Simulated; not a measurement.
# Cu2O6V2, PBE +U: a self-consistent calculation at fixed positions

Program: an electronic-structure code (development build), plane waves with its own PAW datasets. The cell is strained, with displaced atoms. It was generated, and needn't be a real material.

## Input

Lengths are in Å, energies in eV and positions fractional. Keys for the starting density, mixing and convergence are left out.

```yaml
crystal:
  lattice:
    - [2.48912, 4.511241, 0.098075]
    - [-2.428956, 4.476505, 0.110415]
    - [-0.031721, -2.882117, 4.470712]
  atoms:
    - { symbol: Cu, position: [0.150867, 0.13728, 0.402452], spin: 0.12 }
    - { symbol: Cu, position: [0.848174, 0.856167, 0.599453], spin: 0.12 }
    - { symbol: O, position: [0.437602, 0.71196, 0.234111] }
    - { symbol: O, position: [0.060795, 0.432037, 0.222361] }
    - { symbol: O, position: [0.749761, 0.044642, 0.269706] }
    - { symbol: O, position: [0.538187, 0.290241, 0.768425] }
    - { symbol: O, position: [0.985566, 0.533351, 0.802451] }
    - { symbol: O, position: [0.310695, 0.978606, 0.777854] }
    - { symbol: V, position: [0.36118, 0.340661, 0.012644], spin: 0.24 }
    - { symbol: V, position: [0.646401, 0.612888, 0.944882], spin: 0.24 }
kpoints:
  mp_grid: { grid: [4, 5, 4], shift: [0.0, 0.0, 0.5] }
magnetization:
  spin_polarized: true
scf:
  occupations: { method: fermi_dirac, width: 0.0276 }
hamiltonian:
  pseudopotentials: { kind: paw }
  xc: pbe
  hubbard:
    projectors: all-electron-ortho-atomic
    sites:
      - { species: Cu, l: d, u_eff: 5.67 }
      - { species: V, l: d, u_eff: 4.18 }
    double_counting: amf
basis:
  ecutwfc: 420
```

## Result

- Free energy: -22481.2008 eV per cell, -2248.1201 eV per atom (its zero depends on the PAW datasets)
- Energy extrapolated to zero smearing: -22481.2008 eV per cell
- Valence electrons: 100
- k-points at the start of the run: 40
- Spin: collinear
- Total spin moment of the cell: about 0.0 μB

Electrons near each atom are the smooth valence density's integral over a sphere (radii in Å: Cu 1.40, O 0.95, V 1.40). The spheres may overlap, only waves up to 11 Å⁻¹ are summed, and the values aren't ionic charges. The spin moments are the program's own, from other spheres that don't overlap.

| Atom | Electrons | Spin moment, μB |
|---|---|---|
| Cu 1 | 18.86 | -0.77 |
| Cu 2 | 18.41 | -0.75 |
| O 3 | 5.76 | 0.01 |
| O 4 | 5.72 | -0.03 |
| O 5 | 5.65 | -0.02 |
| O 6 | 5.92 | 0.01 |
| O 7 | 5.84 | 0.00 |
| O 8 | 5.78 | 0.01 |
| V 9 | 14.48 | 0.54 |
| V 10 | 13.33 | 0.58 |

Long-wave Fourier components of the smooth valence density, as its integral over the cell times exp(-iG·r), in electrons:

| h k l | d, Å | Re | Im |
|---|---|---|---|
| 0 0 1 | 4.536 | -2.95 | 2.38 |
| 1 1 -1 | 4.204 | 14.5 | 2.68 |
| 1 0 0 | 4.156 | 4.66 | -1.49 |
| 0 1 0 | 4.123 | 5.50 | -3.25 |
| 1 1 0 | 3.833 | -16.1 | 0.10 |
| 1 0 -1 | 3.628 | -11.3 | 1.48 |
| 0 1 -1 | 3.583 | -17.7 | 0.12 |
| 0 1 1 | 2.702 | -36.2 | -3.71 |
| 1 0 1 | 2.701 | -33.1 | -4.22 |
| 1 1 -2 | 2.651 | -31.3 | 0.92 |
| 2 1 -1 | 2.573 | 32.0 | -0.53 |
| 1 2 -1 | 2.541 | 25.7 | 4.02 |
| 1 -1 0 | 2.459 | 29.9 | -0.92 |
| 1 1 1 | 2.379 | -9.85 | -3.19 |

This state isn't known to be the ground state.
